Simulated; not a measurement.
# LiBrF6, r2SCAN: a self-consistent calculation at fixed positions

Program: an electronic-structure code (development build), plane waves with its own PAW datasets. The cell is a known structure type with other elements put in, at an estimated volume. It was generated, and needn't be a real material.

## Input

Lengths are in Å, energies in eV and positions fractional. Keys for the starting density, mixing and convergence are left out.

```yaml
crystal:
  lattice:
    - [5.164628, 0.0, 0.0]
    - [-2.582314, 4.472702, 0.0]
    - [0.0, -2.981798, 4.648594]
  atoms:
    - { symbol: Li, position: [0.5, 0.0, 0.5] }
    - { symbol: Br, position: [0.0, 0.0, 0.0] }
    - { symbol: F, position: [0.399, 0.214, 0.24] }
    - { symbol: F, position: [0.026, 0.425, 0.24] }
    - { symbol: F, position: [0.815, 0.841, 0.24] }
    - { symbol: F, position: [0.601, 0.786, 0.76] }
    - { symbol: F, position: [0.974, 0.575, 0.76] }
    - { symbol: F, position: [0.185, 0.159, 0.76] }
kpoints:
  mp_grid: { grid: [4, 5, 4], shift: [0.0, 0.0, 0.5] }
magnetization:
  spin_polarized: false
scf:
  occupations: { method: fermi_dirac }
  lower_state_search: "off"
hamiltonian:
  pseudopotentials: { kind: paw }
  xc: r2scan
basis:
  ecutwfc: 500
```

## Result

- Free energy: -7850.5387 eV per cell, -981.3173 eV per atom (its zero depends on the PAW datasets)
- Energy extrapolated to zero smearing: -7850.5387 eV per cell
- Valence electrons: 52
- k-points at the start of the run: 40
- Spin: not polarised

Electrons near each atom are the smooth valence density's integral over a sphere (radii in Å: Li 1.40, Br 1.40, F 0.96). The spheres may overlap, only waves up to 11 Å⁻¹ are summed, and the values aren't ionic charges.

| Atom | Electrons |
|---|---|
| Li 1 | 2.30 |
| Br 2 | 7.04 |
| F 3 | 6.68 |
| F 4 | 6.68 |
| F 5 | 6.68 |
| F 6 | 6.68 |
| F 7 | 6.68 |
| F 8 | 6.68 |

Long-wave Fourier components of the smooth valence density, as its integral over the cell times exp(-iG·r), in electrons:

| h k l | d, Å | Re | Im |
|---|---|---|---|
| 0 0 1 | 4.649 | 4.45 | 0.00 |
| 0 1 -1 | 4.259 | 8.98 | 0.00 |
| 1 0 0 | 4.259 | 8.98 | 0.00 |
| 1 -1 0 | 4.259 | 8.98 | 0.00 |
| 1 0 -1 | 3.765 | 3.71 | 0.00 |
| 1 -1 1 | 3.765 | 3.71 | 0.00 |
| 0 1 0 | 3.765 | 3.71 | 0.00 |
| 0 1 -2 | 2.750 | 5.69 | 0.00 |
| 1 0 1 | 2.750 | 5.69 | 0.00 |
| 1 -1 -1 | 2.750 | 5.69 | 0.00 |
| 1 1 -1 | 2.582 | -9.73 | 0.00 |
| 1 -2 1 | 2.582 | -9.73 | 0.00 |
| 2 -1 0 | 2.582 | -9.73 | 0.00 |
| 1 0 -2 | 2.367 | -5.89 | 0.00 |

This state isn't known to be the ground state.
